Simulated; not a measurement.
# LiGa2Pd, a composed functional: a self-consistent calculation at fixed positions

Program: an electronic-structure code (development build), plane waves with its own PAW datasets. The cell is strained, with displaced atoms. It was generated, and needn't be a real material.

## Input

Lengths are in Å, energies in eV and positions fractional. Keys for the starting density, mixing and convergence are left out.

```yaml
crystal:
  lattice:
    - [-0.005533, 2.945544, 3.135777]
    - [3.000387, -0.060859, 3.191103]
    - [3.0181, 3.018583, -0.078571]
  atoms:
    - { symbol: Li, position: [0.986468, 0.957624, 0.019407] }
    - { symbol: Ga, position: [0.188368, 0.278656, 0.297984] }
    - { symbol: Ga, position: [0.750209, 0.746677, 0.776181] }
    - { symbol: Pd, position: [0.509486, 0.463006, 0.469051] }
kpoints:
  mp_grid: { grid: [3, 3, 3], shift: [0, 0, 0] }
magnetization:
  spin_polarized: false
scf:
  occupations: { method: fermi_dirac }
hamiltonian:
  pseudopotentials: { kind: paw }
  xc:
    exchange: pbe
    correlation: pbe
    exx: [{ coeff: 0.392, omega: 0.735 }, { coeff: 0.105 }]
basis:
  ecutwfc: 420
```

## Result

The hybrid ran on the mesh above. Its free energy and density were then corrected to a 5×5×5 mesh, by adding the change that a PBE run showed between the two meshes.

- Free energy: -14750.3920 eV per cell, -3687.5980 eV per atom (its zero depends on the PAW datasets)
- Valence electrons: 47
- k-points at the start of the run: 14
- Spin: not polarised

Electrons near each atom are the smooth valence density's integral over a sphere (radii in Å: Li 1.40, Ga 1.40, Pd 1.40). The spheres may overlap, only waves up to 11 Å⁻¹ are summed, and the values aren't ionic charges.

| Atom | Electrons |
|---|---|
| Li 1 | 3.02 |
| Ga 2 | 12.19 |
| Ga 3 | 12.08 |
| Pd 4 | 17.58 |

Long-wave Fourier components of the smooth valence density, as its integral over the cell times exp(-iG·r), in electrons:

| h k l | d, Å | Re | Im |
|---|---|---|---|
| 0 0 1 | 3.610 | -12.3 | -2.53 |
| 0 1 0 | 3.583 | -12.9 | -2.34 |
| 1 0 0 | 3.500 | -7.28 | 1.70 |
| 1 1 1 | 3.493 | -10.6 | -4.18 |
| 1 1 0 | 3.200 | -4.65 | 0.69 |
| 0 1 1 | 3.012 | -4.56 | 10.7 |
| 1 0 1 | 3.010 | -4.54 | 2.24 |
| 0 1 -1 | 2.241 | 25.0 | 3.22 |
| 1 0 -1 | 2.201 | 22.7 | 4.15 |
| 1 2 1 | 2.185 | 22.7 | 2.50 |
| 2 1 1 | 2.147 | 23.4 | 3.96 |
| 1 1 2 | 2.133 | 22.0 | -0.58 |
| 1 -1 0 | 2.125 | 22.5 | 1.16 |
| 1 1 -1 | 1.936 | -3.61 | 1.55 |

This state isn't known to be the ground state.
